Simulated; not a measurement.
# B4Rh4Sr2, RPBE: a self-consistent calculation at fixed positions

Program: an electronic-structure code (development build), plane waves with its own PAW datasets. The cell is a known structure type with other elements put in, then strained and with its atoms displaced. It was generated, and needn't be a real material.

## Input

Lengths are in Å, energies in eV and positions fractional. Keys for the starting density, mixing and convergence are left out.

```yaml
crystal:
  lattice:
    - [-0.021143, 4.564682, 2.973187]
    - [0.261675, -4.612128, 3.04792]
    - [5.296903, -0.140142, -2.791038]
  atoms:
    - { symbol: B, position: [0.315019, 0.677186, 0.981617] }
    - { symbol: B, position: [0.655953, 0.266108, 0.968853] }
    - { symbol: B, position: [0.431172, 0.561649, 0.501672] }
    - { symbol: B, position: [0.068629, 0.92977, 0.501905] }
    - { symbol: Rh, position: [0.39582, 0.411147, 0.75285] }
    - { symbol: Rh, position: [0.629553, 0.658491, 0.281614] }
    - { symbol: Rh, position: [0.377363, 0.887438, 0.736421] }
    - { symbol: Rh, position: [0.116081, 0.569766, 0.251311] }
    - { symbol: Sr, position: [0.969159, 0.001722, 0.995733] }
    - { symbol: Sr, position: [0.734939, 0.232207, 0.504887] }
kpoints:
  mp_grid: { grid: [4, 4, 4], shift: [0.0, 0.0, 0.0] }
magnetization:
  spin_polarized: false
scf:
  occupations: { method: fermi_dirac }
  lower_state_search: "off"
hamiltonian:
  pseudopotentials: { kind: paw }
  xc: rpbe
basis:
  ecutwfc: 420
```

## Result

- Free energy: -33374.5383 eV per cell, -3337.4538 eV per atom (its zero depends on the PAW datasets)
- Energy extrapolated to zero smearing: -33374.4991 eV per cell
- Valence electrons: 100
- k-points at the start of the run: 36
- Spin: not polarised

Electrons near each atom are the smooth valence density's integral over a sphere (radii in Å: B 1.15, Rh 1.40, Sr 1.40). The spheres may overlap, only waves up to 11 Å⁻¹ are summed, and the values aren't ionic charges.

| Atom | Electrons |
|---|---|
| B 1 | 2.95 |
| B 2 | 2.94 |
| B 3 | 3.58 |
| B 4 | 2.88 |
| Rh 5 | 16.80 |
| Rh 6 | 16.70 |
| Rh 7 | 16.93 |
| Rh 8 | 16.63 |
| Sr 9 | 8.18 |
| Sr 10 | 8.18 |

Long-wave Fourier components of the smooth valence density, as its integral over the cell times exp(-iG·r), in electrons:

| h k l | d, Å | Re | Im |
|---|---|---|---|
| 0 0 1 | 5.397 | -4.05 | 1.42 |
| 0 1 0 | 4.762 | -15.0 | 13.9 |
| 1 0 0 | 4.592 | -16.0 | -11.0 |
| 1 -1 0 | 4.582 | -0.01 | 8.65 |
| 1 0 -1 | 4.476 | -10.4 | 16.7 |
| 0 1 -1 | 4.409 | -10.4 | -16.9 |
| 1 -1 -1 | 3.601 | -0.15 | 1.37 |
| 1 -1 1 | 3.394 | 10.1 | 0.45 |
| 0 1 1 | 3.080 | 16.6 | 15.7 |
| 1 1 -1 | 3.003 | 0.45 | -6.57 |
| 1 0 1 | 2.967 | 19.7 | -20.6 |
| 1 0 -2 | 2.874 | 20.8 | 19.1 |
| 0 1 -2 | 2.801 | 21.3 | -12.7 |
| 1 1 0 | 2.718 | 8.71 | 1.15 |

This state isn't known to be the ground state.
